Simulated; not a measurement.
# SbMn2Na3O6, PBE: a self-consistent calculation at fixed positions

Program: an electronic-structure code (development build), plane waves with its own PAW datasets. The cell is disordered. It was generated, and needn't be a real material.

## Input

Lengths are in Å, energies in eV and positions fractional. Keys for the starting density, mixing and convergence are left out.

```yaml
crystal:
  lattice:
    - [5.445623, 0.851396, -0.915593]
    - [-0.26476, 5.355327, 0.56818]
    - [0.037952, -0.017093, 5.353703]
  atoms:
    - { symbol: Sb, position: [0.777936, 0.905651, 0.428814] }
    - { symbol: Mn, position: [0.626305, 0.873291, 0.942779] }
    - { symbol: Mn, position: [0.626774, 0.351577, 0.540177] }
    - { symbol: Na, position: [0.110299, 0.434733, 0.503887] }
    - { symbol: Na, position: [0.101566, 0.960982, 0.8739] }
    - { symbol: Na, position: [0.428193, 0.350568, 0.022458] }
    - { symbol: O, position: [0.42533, 0.658547, 0.676161] }
    - { symbol: O, position: [0.132125, 0.844093, 0.313146] }
    - { symbol: O, position: [0.978586, 0.586688, 0.056335] }
    - { symbol: O, position: [0.390562, 0.655105, 0.301358] }
    - { symbol: O, position: [0.830756, 0.613093, 0.748641] }
    - { symbol: O, position: [0.38315, 0.068852, 0.61011] }
kpoints:
  mp_grid: { grid: [4, 4, 4], shift: [0.0, 0.0, 0.0] }
magnetization:
  spin_polarized: false
scf:
  occupations: { method: fermi_dirac, width: 0.0531 }
  lower_state_search: "off"
hamiltonian:
  pseudopotentials: { kind: paw }
  xc: pbe
basis:
  ecutwfc: 420
```

## Result

- Free energy: -22129.5239 eV per cell, -1844.1270 eV per atom (its zero depends on the PAW datasets)
- Energy extrapolated to zero smearing: -22129.4455 eV per cell
- Valence electrons: 108
- k-points at the start of the run: 36
- Spin: not polarised

Electrons near each atom are the smooth valence density's integral over a sphere (radii in Å: Sb 1.40, Mn 1.40, Na 1.40, O 0.95). The spheres may overlap, only waves up to 11 Å⁻¹ are summed, and the values aren't ionic charges.

| Atom | Electrons |
|---|---|
| Sb 1 | 13.15 |
| Mn 2 | 14.30 |
| Mn 3 | 14.38 |
| Na 4 | 8.55 |
| Na 5 | 8.48 |
| Na 6 | 8.42 |
| O 7 | 5.48 |
| O 8 | 5.47 |
| O 9 | 5.41 |
| O 10 | 5.44 |
| O 11 | 5.55 |
| O 12 | 5.48 |

Long-wave Fourier components of the smooth valence density, as its integral over the cell times exp(-iG·r), in electrons:

| h k l | d, Å | Re | Im |
|---|---|---|---|
| 1 0 0 | 5.488 | -12.4 | 9.46 |
| 0 1 0 | 5.335 | 0.44 | 15.8 |
| 0 0 1 | 5.251 | -11.4 | 8.98 |
| 1 0 -1 | 4.158 | 4.14 | 1.20 |
| 1 1 0 | 4.041 | -3.23 | 13.6 |
| 0 1 1 | 3.983 | 10.5 | 10.6 |
| 1 -1 0 | 3.640 | 7.12 | -2.34 |
| 0 1 -1 | 3.540 | 4.63 | 7.99 |
| 1 0 1 | 3.511 | -3.96 | -9.60 |
| 1 -1 -1 | 3.302 | -0.82 | -1.52 |
| 1 1 -1 | 3.257 | -20.9 | 3.40 |
| 1 1 1 | 3.150 | 0.46 | -7.58 |
| 1 -1 1 | 2.755 | 12.9 | 1.83 |
| 2 0 0 | 2.744 | 4.00 | -12.2 |

This state isn't known to be the ground state.
